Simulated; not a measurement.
# Mg2S6P2, PBE: a self-consistent calculation at fixed positions

Program: an electronic-structure code (development build), plane waves with its own PAW datasets. The cell is a known structure type with other elements put in, at an estimated volume. It was generated, and needn't be a real material.

## Input

Lengths are in Å, energies in eV and positions fractional. Keys for the starting density, mixing and convergence are left out.

```yaml
crystal:
  lattice:
    - [6.086088, 0.0, 0.0]
    - [-3.043044, 5.27071, 0.0]
    - [0.0, -3.513804, 6.397169]
  atoms:
    - { symbol: Mg, position: [0.16788, 0.33576, 0.50364] }
    - { symbol: Mg, position: [0.83212, 0.66424, 0.49636] }
    - { symbol: S, position: [0.41104, 0.15724, 0.24522] }
    - { symbol: S, position: [0.08798, 0.49902, 0.24522] }
    - { symbol: S, position: [0.7462, 0.83418, 0.24522] }
    - { symbol: S, position: [0.58896, 0.84276, 0.75478] }
    - { symbol: S, position: [0.91202, 0.50098, 0.75478] }
    - { symbol: S, position: [0.2538, 0.16582, 0.75478] }
    - { symbol: P, position: [0.44516, 0.89032, 0.33548] }
    - { symbol: P, position: [0.55484, 0.10968, 0.66452] }
kpoints:
  mp_grid: { grid: [4, 4, 3], shift: [0.0, 0.0, 0.0] }
magnetization:
  spin_polarized: false
scf:
  occupations: { method: fermi_dirac }
  lower_state_search: "off"
hamiltonian:
  pseudopotentials: { kind: paw }
  xc: pbe
basis:
  ecutwfc: 420
```

## Result

- Free energy: -10778.7384 eV per cell, -1077.8738 eV per atom (its zero depends on the PAW datasets)
- Energy extrapolated to zero smearing: -10778.7384 eV per cell
- Valence electrons: 66
- k-points at the start of the run: 26
- Spin: not polarised

Electrons near each atom are the smooth valence density's integral over a sphere (radii in Å: Mg 1.40, S 1.32, P 1.39). The spheres may overlap, only waves up to 11 Å⁻¹ are summed, and the values aren't ionic charges.

| Atom | Electrons |
|---|---|
| Mg 1 | 9.00 |
| Mg 2 | 9.00 |
| S 3 | 5.41 |
| S 4 | 5.41 |
| S 5 | 5.41 |
| S 6 | 5.41 |
| S 7 | 5.41 |
| S 8 | 5.41 |
| P 9 | 5.41 |
| P 10 | 5.41 |

Long-wave Fourier components of the smooth valence density, as the integral over the cell of the density times exp(-iG·r), in electrons:

| h k l | d, Å | Re | Im |
|---|---|---|---|
| 0 0 1 | 6.397 | -20.9 | 0.00 |
| 0 1 -1 | 5.082 | 1.91 | 0.00 |
| 1 0 0 | 5.082 | 1.91 | 0.00 |
| 1 -1 0 | 5.082 | 1.91 | 0.00 |
| 0 1 0 | 4.620 | -3.24 | 0.00 |
| 1 0 -1 | 4.620 | -3.24 | 0.00 |
| 1 -1 1 | 4.620 | -3.24 | 0.00 |
| 1 0 1 | 3.548 | -6.60 | 0.00 |
| 1 -1 -1 | 3.548 | -6.60 | 0.00 |
| 0 1 -2 | 3.548 | -6.60 | 0.00 |
| 0 0 2 | 3.199 | -4.35 | 0.00 |
| 0 1 1 | 3.103 | 8.22 | 0.00 |
| 1 0 -2 | 3.103 | 8.22 | 0.00 |
| 1 -1 2 | 3.103 | 8.22 | 0.00 |

This state isn't known to be the ground state.
